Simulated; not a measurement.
# O4C4H2Li2, revPBE: a self-consistent calculation at fixed positions

Program: an electronic-structure code (development build), plane waves with its own PAW datasets. The cell is a slab in vacuum. It was generated, and needn't be a real material.

## Input

Lengths are in Å, energies in eV and positions fractional. Keys for the starting density, mixing and convergence are left out.

```yaml
crystal:
  lattice:
    - [7.832494, 0.0, 0.0]
    - [-0.640534, -6.52582, 0.0]
    - [0.0, 0.0, 10.847022]
  atoms:
    - { symbol: O, position: [0.593098, 0.102477, 0.179136] }
    - { symbol: O, position: [0.244907, 0.296548, 0.064655] }
    - { symbol: O, position: [0.645816, 0.309976, 0.015797] }
    - { symbol: O, position: [0.346611, 0.781851, 0.033323] }
    - { symbol: C, position: [0.676892, 0.263047, 0.124687] }
    - { symbol: C, position: [0.160252, 0.153646, 0.126672] }
    - { symbol: C, position: [0.827853, 0.390193, 0.182911] }
    - { symbol: C, position: [0.019848, 0.004205, 0.080853] }
    - { symbol: H, position: [0.861118, 0.523722, 0.128926] }
    - { symbol: H, position: [0.972138, 0.892103, 0.133308] }
    - { symbol: Li, position: [0.557934, 0.857287, 0.108867] }
    - { symbol: Li, position: [0.289939, 0.581808, 0.142388] }
kpoints:
  mp_grid: { grid: [3, 3, 1], shift: [0.0, 0.5, 0.0] }
magnetization:
  spin_polarized: false
scf:
  occupations: { method: gaussian, width: 0.1173 }
  lower_state_search: "off"
hamiltonian:
  pseudopotentials: { kind: paw }
  xc: revpbe
basis:
  ecutwfc: 420
```

## Result

- Free energy: -3713.0922 eV per cell, -309.4243 eV per atom (its zero depends on the PAW datasets)
- Energy extrapolated to zero smearing: -3713.0455 eV per cell
- Valence electrons: 48
- k-points at the start of the run: 5
- Spin: not polarised

Electrons near each atom are the smooth valence density's integral over a sphere (radii in Å: O 0.95, C 1.06, H 0.66, Li 1.40). The spheres may overlap, only waves up to 11 Å⁻¹ are summed, and the values aren't ionic charges.

| Atom | Electrons |
|---|---|
| O 1 | 5.86 |
| O 2 | 5.79 |
| O 3 | 5.83 |
| O 4 | 5.40 |
| C 5 | 5.41 |
| C 6 | 4.39 |
| C 7 | 3.82 |
| C 8 | 3.95 |
| H 9 | 0.90 |
| H 10 | 1.03 |
| Li 11 | 3.45 |
| Li 12 | 3.15 |

Long-wave Fourier components of the smooth valence density, as its integral over the cell times exp(-iG·r), in electrons:

| h k l | d, Å | Re | Im |
|---|---|---|---|
| 0 0 1 | 10.847 | 35.1 | -25.2 |
| 1 0 0 | 7.795 | -7.46 | -0.65 |
| 0 1 0 | 6.526 | 3.98 | -13.4 |
| 1 0 1 | 6.330 | -3.72 | -0.84 |
| 1 0 -1 | 6.330 | -8.03 | -6.06 |
| 0 1 1 | 5.592 | -6.05 | -11.8 |
| 0 1 -1 | 5.592 | 10.6 | -5.19 |
| 0 0 2 | 5.423 | 10.3 | -29.4 |
| 1 -1 0 | 5.263 | -8.96 | -1.11 |
| 1 1 0 | 4.779 | 7.05 | -0.91 |
| 1 -1 1 | 4.735 | -4.10 | 5.13 |
| 1 -1 -1 | 4.735 | -4.55 | -6.55 |
| 1 0 2 | 4.452 | -4.32 | -4.45 |
| 1 0 -2 | 4.452 | -1.55 | -9.52 |

This state isn't known to be the ground state.
